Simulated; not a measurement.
# Zr2Cl8, r2SCAN: a self-consistent calculation at fixed positions

Program: an electronic-structure code (development build), plane waves with its own PAW datasets. The cell is a known structure type with other elements put in, at an estimated volume. It was generated, and needn't be a real material.

## Input

Lengths are in Å, energies in eV and positions fractional. Keys for the starting density, mixing and convergence are left out.

```yaml
crystal:
  lattice:
    - [-4.083454, 4.083454, 3.685248]
    - [4.083454, -4.083454, 3.685248]
    - [4.083454, 4.083454, -3.685248]
  atoms:
    - { symbol: Zr, position: [0.0, 0.0, 0.0] }
    - { symbol: Zr, position: [0.75, 0.25, 0.5] }
    - { symbol: Cl, position: [0.196, 0.916, 0.28] }
    - { symbol: Cl, position: [0.666, 0.886, 0.22] }
    - { symbol: Cl, position: [0.636, 0.916, 0.72] }
    - { symbol: Cl, position: [0.666, 0.446, 0.78] }
    - { symbol: Cl, position: [0.554, 0.334, 0.22] }
    - { symbol: Cl, position: [0.084, 0.804, 0.72] }
    - { symbol: Cl, position: [0.114, 0.334, 0.78] }
    - { symbol: Cl, position: [0.084, 0.364, 0.28] }
kpoints:
  mp_grid: { grid: [4, 4, 3], shift: [0.5, 0.5, 0.5] }
magnetization:
  spin_polarized: false
scf:
  occupations: { method: gaussian, width: 0.1589 }
  lower_state_search: "off"
hamiltonian:
  pseudopotentials: { kind: paw }
  xc: r2scan
basis:
  ecutwfc: 500
```

## Result

- Free energy: -17077.5563 eV per cell, -1707.7556 eV per atom (its zero depends on the PAW datasets)
- Energy extrapolated to zero smearing: -17077.5563 eV per cell
- Valence electrons: 80
- k-points at the start of the run: 16
- Spin: not polarised

Electrons near each atom are the smooth valence density's integral over a sphere (radii in Å: Zr 1.40, Cl 1.28). The spheres may overlap, only waves up to 11 Å⁻¹ are summed, and the values aren't ionic charges.

| Atom | Electrons |
|---|---|
| Zr 1 | 9.97 |
| Zr 2 | 9.97 |
| Cl 3 | 6.28 |
| Cl 4 | 6.28 |
| Cl 5 | 6.28 |
| Cl 6 | 6.28 |
| Cl 7 | 6.28 |
| Cl 8 | 6.28 |
| Cl 9 | 6.28 |
| Cl 10 | 6.28 |

Long-wave Fourier components of the smooth valence density, as the integral over the cell of the density times exp(-iG·r), in electrons:

| h k l | d, Å | Re | Im |
|---|---|---|---|
| 0 1 0 | 5.472 | 10.3 | -10.3 |
| 0 1 -1 | 5.472 | 10.3 | 10.3 |
| 1 0 0 | 5.472 | 10.3 | 10.3 |
| 1 0 -1 | 5.472 | 10.3 | -10.3 |
| 1 -1 1 | 4.083 | 16.1 | 0.00 |
| 1 -1 -1 | 4.083 | 16.1 | 0.00 |
| 0 1 1 | 3.273 | 1.68 | 1.68 |
| 0 1 -2 | 3.273 | 1.68 | -1.68 |
| 1 0 1 | 3.273 | 1.68 | -1.68 |
| 1 0 -2 | 3.273 | 1.68 | 1.68 |
| 1 -2 0 | 3.273 | 1.68 | -1.68 |
| 1 -2 1 | 3.273 | 1.68 | 1.68 |
| 2 -1 0 | 3.273 | 1.68 | -1.68 |
| 2 -1 -1 | 3.273 | 1.68 | 1.68 |

This state isn't known to be the ground state.
